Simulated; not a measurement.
# MnCl2, a composed functional +U: a self-consistent calculation at fixed positions

Program: an electronic-structure code (development build), plane waves with its own PAW datasets. The cell is strained, with displaced atoms. It was generated, and needn't be a real material.

## Input

Lengths are in Å, energies in eV and positions fractional. Keys for the starting density, mixing and convergence are left out.

```yaml
crystal:
  lattice:
    - [3.671565, 0.048933, -0.007785]
    - [-1.793405, 3.269215, 0.007663]
    - [-0.040551, -2.188906, 6.123469]
  atoms:
    - { symbol: Mn, position: [0.007277, 0.02112, 0.003327] }
    - { symbol: Cl, position: [0.317218, 0.554692, 0.770063] }
    - { symbol: Cl, position: [0.7654, 0.492905, 0.257375] }
kpoints:
  mp_grid: { grid: [6, 6, 3], shift: [0.0, 0.0, 0.5] }
magnetization:
  spin_polarized: false
scf:
  occupations: { method: methfessel_paxton, width: 0.04 }
  lower_state_search: "off"
hamiltonian:
  pseudopotentials: { kind: paw }
  xc: { exchange: rpw86, correlation: pbe }
  hubbard:
    projectors: all-electron-ortho-atomic
    sites: [{ species: Mn, l: d, u_eff: 6.64 }]
basis:
  ecutwfc: 420
```

## Result

- Free energy: -6110.0795 eV per cell, -2036.6932 eV per atom (its zero depends on the PAW datasets)
- Energy extrapolated to zero smearing: -6110.0794 eV per cell
- Valence electrons: 29
- k-points at the start of the run: 56
- Spin: not polarised

Electrons near each atom are the smooth valence density's integral over a sphere (radii in Å: Mn 1.40, Cl 1.28). The spheres may overlap, only waves up to 11 Å⁻¹ are summed, and the values aren't ionic charges.

| Atom | Electrons |
|---|---|
| Mn 1 | 13.82 |
| Cl 2 | 6.19 |
| Cl 3 | 6.17 |

Eigenvalues of the Hubbard occupation matrices (for one spin):

- Mn 1 3d: 0.07 0.10 0.58 1.00 1.00

Long-wave Fourier components of the smooth valence density, as the integral over the cell of the density times exp(-iG·r), in electrons:

| h k l | d, Å | Re | Im |
|---|---|---|---|
| 0 0 1 | 6.126 | 13.8 | -0.34 |
| 0 1 -1 | 3.240 | 11.9 | -1.27 |
| 1 0 0 | 3.192 | 9.37 | -0.15 |
| 1 -1 0 | 3.127 | 10.3 | 0.95 |
| 0 1 0 | 3.102 | 3.31 | -0.32 |
| 0 0 2 | 3.063 | 3.37 | 0.80 |
| 1 0 -1 | 3.060 | 3.33 | 1.01 |
| 1 -1 1 | 2.993 | 3.45 | 2.07 |
| 0 1 -2 | 2.673 | 15.4 | -0.74 |
| 1 0 1 | 2.646 | 14.6 | -2.50 |
| 1 -1 -1 | 2.616 | 14.9 | 0.88 |
| 0 1 1 | 2.455 | 7.70 | -1.09 |
| 1 0 -2 | 2.435 | 9.24 | -0.04 |
| 1 -1 2 | 2.395 | 8.60 | 0.52 |

A later search on this cell and these settings reached a lower state, so the state above isn't the ground state. Spin polarisation was switched off, and a magnetic state may lie much lower.
